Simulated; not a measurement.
# As2Sc2Na2Ge2Ti2Y2, PBE: a self-consistent calculation at fixed positions

Program: an electronic-structure code (development build), plane waves with its own PAW datasets. The cell is a stack of two films. It was generated, and needn't be a real material.

## Input

Lengths are in Å, energies in eV and positions fractional. Keys for the starting density, mixing and convergence are left out.

```yaml
crystal:
  lattice:
    - [4.157756, 0.16223, 0.077285]
    - [-0.16223, -4.15512, -0.031244]
    - [0.274357, 0.110913, 15.016528]
  atoms:
    - { symbol: As, position: [0.624012, 0.843326, 0.379585] }
    - { symbol: As, position: [0.115424, 0.348976, 0.151493] }
    - { symbol: Sc, position: [0.640273, 0.349523, 0.266236] }
    - { symbol: Sc, position: [0.119417, 0.849683, 0.266913] }
    - { symbol: Na, position: [0.603255, 0.834291, 0.073842] }
    - { symbol: Na, position: [0.121863, 0.334849, 0.463539] }
    - { symbol: Ge, position: [0.77645, 0.460862, 0.640475] }
    - { symbol: Ge, position: [0.764639, 0.469182, 0.885631] }
    - { symbol: Ti, position: [0.781955, 0.943501, 0.766982] }
    - { symbol: Ti, position: [0.268473, 0.471205, 0.763013] }
    - { symbol: "Y", position: [0.287044, 0.976766, 0.913066] }
    - { symbol: "Y", position: [0.271247, 0.975778, 0.614502] }
kpoints:
  mp_grid: { grid: [4, 4, 2], shift: [0.0, 0.5, 0.0] }
magnetization:
  spin_polarized: false
scf:
  occupations: { method: fermi_dirac }
  lower_state_search: "off"
hamiltonian:
  pseudopotentials: { kind: paw }
  xc: pbe
basis:
  ecutwfc: 420
```

## Result

- Free energy: -38248.5541 eV per cell, -3187.3795 eV per atom (its zero depends on the PAW datasets)
- Energy extrapolated to zero smearing: -38248.3498 eV per cell
- Valence electrons: 144
- k-points at the start of the run: 16
- Spin: not polarised

Electrons near each atom are the smooth valence density's integral over a sphere (radii in Å: As 1.40, Sc 1.40, Na 1.40, Ge 1.40, Ti 1.40, Y 1.40). The spheres may overlap, only waves up to 11 Å⁻¹ are summed, and the values aren't ionic charges.

| Atom | Electrons |
|---|---|
| As 1 | 14.22 |
| As 2 | 14.20 |
| Sc 3 | 9.79 |
| Sc 4 | 9.78 |
| Na 5 | 8.32 |
| Na 6 | 8.33 |
| Ge 7 | 13.15 |
| Ge 8 | 13.17 |
| Ti 9 | 10.97 |
| Ti 10 | 10.96 |
| Y 11 | 9.01 |
| Y 12 | 9.00 |

Long-wave Fourier components of the smooth valence density, as its integral over the cell times exp(-iG·r), in electrons:

| h k l | d, Å | Re | Im |
|---|---|---|---|
| 0 0 1 | 15.008 | -0.18 | 6.17 |
| 0 0 2 | 7.504 | -27.3 | 5.08 |
| 0 0 3 | 5.003 | -0.95 | 2.17 |
| 1 0 0 | 4.146 | 1.73 | 9.02 |
| 0 1 0 | 4.145 | -8.96 | -1.09 |
| 1 0 1 | 4.034 | -6.95 | -0.16 |
| 0 1 -1 | 4.009 | -3.46 | 6.98 |
| 0 1 1 | 3.983 | -1.21 | -8.14 |
| 1 0 -1 | 3.960 | 6.51 | -1.38 |
| 0 0 4 | 3.752 | -19.6 | 5.66 |
| 1 0 2 | 3.686 | -15.3 | -13.7 |
| 0 1 -2 | 3.648 | 17.3 | -6.50 |
| 0 1 2 | 3.609 | -5.37 | 8.59 |
| 1 0 -2 | 3.575 | 6.37 | 6.66 |

This state isn't known to be the ground state.
